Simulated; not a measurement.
# S4Ce2, r2SCAN50: a self-consistent calculation at fixed positions

Program: an electronic-structure code (development build), plane waves with its own PAW datasets. The cell is a known structure type with other elements put in, at an estimated volume. It was generated, and needn't be a real material.

## Input

Lengths are in Å, energies in eV and positions fractional. Keys for the starting density, mixing and convergence are left out.

```yaml
crystal:
  lattice:
    - [4.060976, 0.0, 0.0]
    - [0.0, 4.060976, 0.0]
    - [0.0, 0.0, 8.193827]
  atoms:
    - { symbol: S, position: [0.0, 0.0, 0.0] }
    - { symbol: S, position: [0.5, 0.5, 0.0] }
    - { symbol: S, position: [0.5, 0.0, 0.625] }
    - { symbol: S, position: [0.0, 0.5, 0.375] }
    - { symbol: Ce, position: [0.5, 0.0, 0.26] }
    - { symbol: Ce, position: [0.0, 0.5, 0.74] }
kpoints:
  mp_grid: { grid: [3, 3, 1], shift: [0, 0, 0] }
magnetization:
  spin_polarized: false
scf:
  occupations: { method: fermi_dirac }
hamiltonian:
  pseudopotentials: { kind: paw }
  xc: r2scan50
basis:
  ecutwfc: 500
```

## Result

The hybrid ran on the mesh above. Its free energy and density were then corrected to a 5×5×3 mesh, by adding the change that an r2SCAN run showed between the two meshes.

- Free energy: -16806.4198 eV per cell, -2801.0700 eV per atom (its zero depends on the PAW datasets)
- Valence electrons: 48
- Spin: not polarised

Electrons near each atom are the smooth valence density's integral over a sphere (radii in Å: S 1.32, Ce 1.40). The spheres may overlap, only waves up to 11 Å⁻¹ are summed, and the values aren't ionic charges.

| Atom | Electrons |
|---|---|
| S 1 | 5.30 |
| S 2 | 5.30 |
| S 3 | 5.36 |
| S 4 | 5.36 |
| Ce 5 | 8.98 |
| Ce 6 | 8.98 |

Long-wave Fourier components of the smooth valence density, as the integral over the cell of the density times exp(-iG·r), in electrons:

| h k l | d, Å | Re | Im |
|---|---|---|---|
| 0 0 1 | 8.194 | 1.91 | 0.00 |
| 0 0 2 | 4.097 | -5.28 | 0.00 |
| 0 1 1 | 3.639 | 0.00 | -6.57 |
| 0 1 -1 | 3.639 | 0.00 | 6.57 |
| 1 0 1 | 3.639 | 0.00 | 6.57 |
| 1 0 -1 | 3.639 | 0.00 | -6.57 |
| 0 1 2 | 2.884 | 0.00 | -4.05 |
| 0 1 -2 | 2.884 | 0.00 | 4.05 |
| 1 0 2 | 2.884 | 0.00 | 4.05 |
| 1 0 -2 | 2.884 | 0.00 | -4.05 |
| 1 1 0 | 2.872 | -8.11 | 0.00 |
| 1 -1 0 | 2.872 | -8.14 | 0.00 |
| 0 0 3 | 2.731 | 8.57 | 0.00 |
| 1 1 1 | 2.710 | 7.84 | 0.00 |

This state isn't known to be the ground state. Spin polarisation was switched off, and a magnetic state may lie much lower.
